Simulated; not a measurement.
# NiZn, PBE0: a self-consistent calculation at fixed positions

Program: an electronic-structure code (development build), plane waves with its own PAW datasets. The cell is strained, with displaced atoms. It was generated, and needn't be a real material.

## Input

Lengths are in Å, energies in eV and positions fractional. Keys for the starting density, mixing and convergence are left out.

```yaml
crystal:
  lattice:
    - [2.828223, 0.011914, 0.015254]
    - [0.011914, 2.863188, 0.004383]
    - [0.015254, 0.004383, 2.842223]
  atoms:
    - { symbol: Ni, position: [0.979269, 0.002266, 0.991672] }
    - { symbol: Zn, position: [0.507757, 0.499601, 0.489254] }
kpoints:
  mp_grid: { grid: [4, 4, 4], shift: [0, 0, 0] }
magnetization:
  spin_polarized: false
scf:
  occupations: { method: fermi_dirac, width: 0.0986 }
hamiltonian:
  pseudopotentials: { kind: paw }
  xc: pbe0
basis:
  ecutwfc: 420
```

## Result

The hybrid ran on the mesh above. Its free energy and density were then corrected to a 6×6×6 mesh, by adding the change that a PBE run showed between the two meshes.

- Free energy: -9157.2002 eV per cell, -4578.6001 eV per atom (its zero depends on the PAW datasets)
- Valence electrons: 30
- k-points at the start of the run: 36
- Spin: not polarised

Electrons near each atom are the smooth valence density's integral over a sphere (radii in Å: Ni 1.38, Zn 1.40). The spheres may overlap, only waves up to 11 Å⁻¹ are summed, and the values aren't ionic charges.

| Atom | Electrons |
|---|---|
| Ni 1 | 17.86 |
| Zn 2 | 11.64 |

Long-wave Fourier components of the smooth valence density, as its integral over the cell times exp(-iG·r), in electrons:

| h k l | d, Å | Re | Im |
|---|---|---|---|
| 0 1 0 | 2.863 | 5.15 | -0.21 |
| 0 0 1 | 2.842 | 5.14 | 0.14 |
| 1 0 0 | 2.828 | 5.02 | 2.14 |
| 1 1 0 | 2.021 | 17.0 | 0.93 |
| 0 1 1 | 2.020 | 17.0 | 0.85 |
| 1 0 1 | 2.015 | 16.8 | 2.05 |
| 0 1 -1 | 2.014 | 17.0 | -1.12 |
| 1 -1 0 | 2.004 | 16.8 | 1.19 |
| 1 0 -1 | 1.994 | 16.8 | 0.08 |
| 1 1 1 | 1.654 | 3.30 | 1.36 |
| 1 -1 1 | 1.642 | 3.23 | 1.62 |
| 1 1 -1 | 1.639 | 3.40 | 1.16 |
| 1 -1 -1 | 1.633 | 3.37 | 1.43 |
| 0 2 0 | 1.432 | 12.0 | -0.19 |

This state isn't known to be the ground state.
